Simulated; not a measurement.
# Br8Pa2, r2SCANh: a self-consistent calculation at fixed positions

Program: an electronic-structure code (development build), plane waves with its own PAW datasets. The cell is strained, with displaced atoms. It was generated, and needn't be a real material.

## Input

Lengths are in Å, energies in eV and positions fractional. Keys for the starting density, mixing and convergence are left out.

```yaml
crystal:
  lattice:
    - [-4.580769, 4.323696, 4.126585]
    - [4.345898, -4.371244, 3.918853]
    - [4.564113, 4.354588, -4.179315]
  atoms:
    - { symbol: Br, position: [0.358108, 0.805922, 0.55732] }
    - { symbol: Br, position: [0.80963, 0.7557, 0.437495] }
    - { symbol: Br, position: [0.763297, 0.801542, 0.930855] }
    - { symbol: Br, position: [0.78809, 0.349187, 0.04711] }
    - { symbol: Br, position: [0.632894, 0.199097, 0.45347] }
    - { symbol: Br, position: [0.201769, 0.645663, 0.938245] }
    - { symbol: Br, position: [0.253231, 0.200227, 0.049544] }
    - { symbol: Br, position: [0.184019, 0.247031, 0.558608] }
    - { symbol: Pa, position: [0.138649, 0.886814, 0.260276] }
    - { symbol: Pa, position: [0.879026, 0.135883, 0.76689] }
kpoints:
  mp_grid: { grid: [2, 2, 2], shift: [0, 0, 0] }
magnetization:
  spin_polarized: false
scf:
  occupations: { method: fermi_dirac, width: 0.0219 }
hamiltonian:
  pseudopotentials: { kind: paw }
  xc: r2scanh
basis:
  ecutwfc: 500
```

## Result

The hybrid ran on the mesh above. Its free energy and density were then corrected to a 3×3×3 mesh, by adding the change that an r2SCAN run showed between the two meshes.

- Free energy: -49667.9586 eV per cell, -4966.7959 eV per atom (its zero depends on the PAW datasets)
- Valence electrons: 82
- k-points at the start of the run: 8
- Spin: not polarised

Electrons near each atom are the smooth valence density's integral over a sphere (radii in Å: Br 1.40, Pa 1.40). The spheres may overlap, only waves up to 11 Å⁻¹ are summed, and the values aren't ionic charges.

| Atom | Electrons |
|---|---|
| Br 1 | 6.20 |
| Br 2 | 6.15 |
| Br 3 | 6.20 |
| Br 4 | 6.17 |
| Br 5 | 6.20 |
| Br 6 | 6.14 |
| Br 7 | 6.21 |
| Br 8 | 6.18 |
| Pa 9 | 9.62 |
| Pa 10 | 9.63 |

Long-wave Fourier components of the smooth valence density, as its integral over the cell times exp(-iG·r), in electrons:

| h k l | d, Å | Re | Im |
|---|---|---|---|
| 1 -1 0 | 6.226 | -0.18 | -0.84 |
| 0 0 1 | 6.199 | 0.32 | 1.36 |
| 1 0 -1 | 6.145 | 14.2 | 0.11 |
| 0 1 -1 | 5.932 | -13.8 | -0.48 |
| 1 0 0 | 5.860 | 13.3 | -0.75 |
| 0 1 0 | 5.797 | 14.0 | -1.10 |
| 1 -1 -1 | 4.449 | 19.6 | 1.45 |
| 1 -1 1 | 4.339 | -18.8 | 0.35 |
| 1 1 -1 | 4.017 | 1.18 | 0.44 |
| 1 0 -2 | 3.630 | 0.85 | -1.81 |
| 2 -1 -1 | 3.624 | -0.10 | -0.62 |
| 0 1 -2 | 3.555 | 0.97 | -2.05 |
| 2 -1 0 | 3.534 | 1.61 | 1.26 |
| 1 -2 1 | 3.493 | -0.56 | 0.24 |

This state isn't known to be the ground state.
